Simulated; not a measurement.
# MoBeSr2O6, a composed functional: a self-consistent calculation at fixed positions

Program: an electronic-structure code (development build), plane waves with its own PAW datasets. The cell is a slab in vacuum. It was generated, and needn't be a real material.

## Input

Lengths are in Å, energies in eV and positions fractional. Keys for the starting density, mixing and convergence are left out.

```yaml
crystal:
  lattice:
    - [5.60567, 0.0, 0.0]
    - [2.798132, 4.828119, 0.0]
    - [0.0, 0.0, 20.78208132]
  atoms:
    - { symbol: Mo, position: [0.052769, 0.03614, 0.4090062] }
    - { symbol: Be, position: [0.725922, 0.76178, 0.52882465] }
    - { symbol: Sr, position: [0.370691, 0.409346, 0.46025448] }
    - { symbol: Sr, position: [0.069127, 0.091403, 0.59099381] }
    - { symbol: O, position: [0.862801, 0.360924, 0.45907753] }
    - { symbol: O, position: [0.382652, 0.845414, 0.47379455] }
    - { symbol: O, position: [0.559454, 0.021548, 0.57731908] }
    - { symbol: O, position: [0.059414, 0.531011, 0.5647491] }
    - { symbol: O, position: [0.503482, 0.555296, 0.58305484] }
    - { symbol: O, position: [0.856712, 0.890807, 0.46860772] }
kpoints:
  mp_grid: { grid: [4, 4, 1], shift: [0.5, 0.0, 0.0] }
magnetization:
  spin_polarized: false
scf:
  occupations: { method: methfessel_paxton, width: 0.0524 }
  lower_state_search: "off"
hamiltonian:
  pseudopotentials: { kind: paw }
  xc:
    exchange: { pbe: { weight: 1.0, kappa: 0.855, mu: 0.2731 } }
    correlation: pbe
efield:
  axis: 3
  dipole_correction: true
basis:
  ecutwfc: 420
```

## Result

- Free energy: -15665.2681 eV per cell, -1566.5268 eV per atom (its zero depends on the PAW datasets)
- Energy extrapolated to zero smearing: -15665.2687 eV per cell
- Valence electrons: 72
- k-points at the start of the run: 8
- Spin: not polarised

Electrons near each atom are the smooth valence density's integral over a sphere (radii in Å: Mo 1.40, Be 1.31, Sr 1.40, O 0.95). The spheres may overlap, only waves up to 11 Å⁻¹ are summed, and the values aren't ionic charges.

| Atom | Electrons |
|---|---|
| Mo 1 | 12.66 |
| Be 2 | 2.87 |
| Sr 3 | 8.02 |
| Sr 4 | 7.95 |
| O 5 | 5.56 |
| O 6 | 5.51 |
| O 7 | 5.50 |
| O 8 | 5.47 |
| O 9 | 5.30 |
| O 10 | 5.57 |

Long-wave Fourier components of the smooth valence density, as its integral over the cell times exp(-iG·r), in electrons:

| h k l | d, Å | Re | Im |
|---|---|---|---|
| 0 0 1 | 20.782 | -64.7 | 0.31 |
| 0 0 2 | 10.391 | 45.5 | -0.07 |
| 0 0 3 | 6.927 | -21.2 | -1.40 |
| 0 0 4 | 5.196 | -1.07 | 4.53 |
| 1 0 0 | 4.850 | 8.77 | -5.40 |
| 1 1 0 | 4.846 | 10.1 | -6.35 |
| 0 1 0 | 4.828 | 9.11 | -2.73 |
| 1 0 1 | 4.723 | -7.62 | -0.60 |
| 1 0 -1 | 4.723 | -6.46 | 9.52 |
| 1 1 1 | 4.719 | -9.16 | -0.44 |
| 1 1 -1 | 4.719 | -7.15 | 10.1 |
| 0 1 1 | 4.703 | -8.17 | -1.86 |
| 0 1 -1 | 4.703 | -6.11 | 5.61 |
| 1 0 2 | 4.395 | 3.54 | 6.11 |

This state isn't known to be the ground state.
